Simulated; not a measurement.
# In2Ru3La, r2SCAN: a self-consistent calculation at fixed positions

Program: an electronic-structure code (development build), plane waves with its own PAW datasets. The cell is a known structure type with other elements put in, at an estimated volume. It was generated, and needn't be a real material.

## Input

Lengths are in Å, energies in eV and positions fractional. Keys for the starting density, mixing and convergence are left out.

```yaml
crystal:
  lattice:
    - [3.134912, 5.429824, 0.0]
    - [-3.134912, 5.429824, 0.0]
    - [0.0, 0.0, 3.362549]
  atoms:
    - { symbol: In, position: [0.3333, 0.3334, 0.0] }
    - { symbol: In, position: [0.6666, 0.6667, 0.0] }
    - { symbol: Ru, position: [0.5, 0.5, 0.5] }
    - { symbol: Ru, position: [0.5, 0.0, 0.5] }
    - { symbol: Ru, position: [0.0, 0.5, 0.5] }
    - { symbol: La, position: [0.0, 0.0, 0.0] }
kpoints:
  mp_grid: { grid: [4, 4, 5], shift: [0.0, 0.0, 0.0] }
magnetization:
  spin_polarized: false
scf:
  occupations: { method: fermi_dirac, width: 0.0418 }
  lower_state_search: "off"
hamiltonian:
  pseudopotentials: { kind: paw }
  xc: r2scan
basis:
  ecutwfc: 500
```

## Result

- Free energy: -35157.0614 eV per cell, -5859.5102 eV per atom (its zero depends on the PAW datasets)
- Energy extrapolated to zero smearing: -35157.0396 eV per cell
- Valence electrons: 85
- k-points at the start of the run: 21
- Spin: not polarised

Electrons near each atom are the smooth valence density's integral over a sphere (radii in Å: In 1.40, Ru 1.40, La 1.40). The spheres may overlap, only waves up to 11 Å⁻¹ are summed, and the values aren't ionic charges.

| Atom | Electrons |
|---|---|
| In 1 | 12.31 |
| In 2 | 12.31 |
| Ru 3 | 15.37 |
| Ru 4 | 15.37 |
| Ru 5 | 15.37 |
| La 6 | 8.12 |

Long-wave Fourier components of the smooth valence density, as its integral over the cell times exp(-iG·r), in electrons:

| h k l | d, Å | Re | Im |
|---|---|---|---|
| 0 1 0 | 5.430 | -16.7 | 0.00 |
| 1 0 0 | 5.430 | -16.7 | 0.00 |
| 1 1 0 | 5.430 | -16.7 | 0.00 |
| 0 0 1 | 3.362 | -10.7 | 0.00 |
| 1 -1 0 | 3.135 | 9.71 | 0.01 |
| 1 2 0 | 3.135 | 9.71 | 0.00 |
| 2 1 0 | 3.135 | 9.71 | 0.00 |
| 0 1 1 | 2.859 | 5.63 | 0.00 |
| 0 1 -1 | 2.859 | 5.63 | 0.00 |
| 1 0 1 | 2.859 | 5.63 | 0.00 |
| 1 0 -1 | 2.859 | 5.63 | 0.00 |
| 1 1 1 | 2.859 | 5.63 | 0.00 |
| 1 1 -1 | 2.859 | 5.63 | 0.00 |
| 0 2 0 | 2.715 | 22.6 | 0.00 |

This state isn't known to be the ground state.
